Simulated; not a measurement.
# TiC, r2SCAN0: a self-consistent calculation at fixed positions

Program: an electronic-structure code (development build), plane waves with its own PAW datasets. The cell is strained, with displaced atoms. It was generated, and needn't be a real material.

## Input

Lengths are in Å, energies in eV and positions fractional. Keys for the starting density, mixing and convergence are left out.

```yaml
crystal:
  lattice:
    - [-0.010952, 2.210723, 2.216137]
    - [2.220824, -0.016359, 2.221544]
    - [2.214894, 2.210201, -0.01043]
  atoms:
    - { symbol: Ti, position: [0.975392, 0.02461, 0.051022], spin: 1.0 }
    - { symbol: C, position: [0.57663, 0.487975, 0.457101], spin: 0.0 }
kpoints:
  mp_grid: { grid: [4, 4, 4], shift: [0, 0, 0] }
magnetization:
  spin_polarized: true
scf:
  occupations: { method: fermi_dirac }
hamiltonian:
  pseudopotentials: { kind: paw }
  xc: r2scan0
basis:
  ecutwfc: 500
```

## Result

The hybrid ran on the mesh above. Its free energy and density were then corrected to a 7×7×7 mesh, by adding the change that an r2SCAN run showed between the two meshes.

- Free energy: -2756.0876 eV per cell, -1378.0438 eV per atom (its zero depends on the PAW datasets)
- Valence electrons: 16
- k-points at the start of the run: 36
- Spin: collinear, with every site's spin moment under 0.01 μB

Electrons near each atom are the smooth valence density's integral over a sphere (radii in Å: Ti 1.40, C 1.06). The spheres may overlap, only waves up to 11 Å⁻¹ are summed, and the values aren't ionic charges.

| Atom | Electrons |
|---|---|
| Ti 1 | 11.31 |
| C 2 | 3.94 |

Long-wave Fourier components of the smooth valence density, as its integral over the cell times exp(-iG·r), in electrons:

| h k l | d, Å | Re | Im |
|---|---|---|---|
| 0 1 0 | 2.576 | 4.20 | -1.14 |
| 1 0 0 | 2.568 | 4.43 | 1.95 |
| 0 0 1 | 2.567 | 4.01 | -2.56 |
| 1 1 1 | 2.551 | 3.94 | -1.71 |
| 1 1 0 | 2.224 | 6.83 | -0.65 |
| 0 1 1 | 2.223 | 6.20 | -1.86 |
| 1 0 1 | 2.219 | 6.86 | -1.22 |
| 1 -1 0 | 1.576 | 3.52 | 0.69 |
| 0 1 -1 | 1.576 | 3.74 | 0.43 |
| 1 0 -1 | 1.574 | 3.26 | 1.09 |
| 1 2 1 | 1.571 | 3.34 | -1.48 |
| 2 1 1 | 1.565 | 3.60 | -0.84 |
| 1 1 2 | 1.565 | 3.06 | -1.82 |
| 1 -1 1 | 1.343 | 2.11 | 0.05 |

This state isn't known to be the ground state.
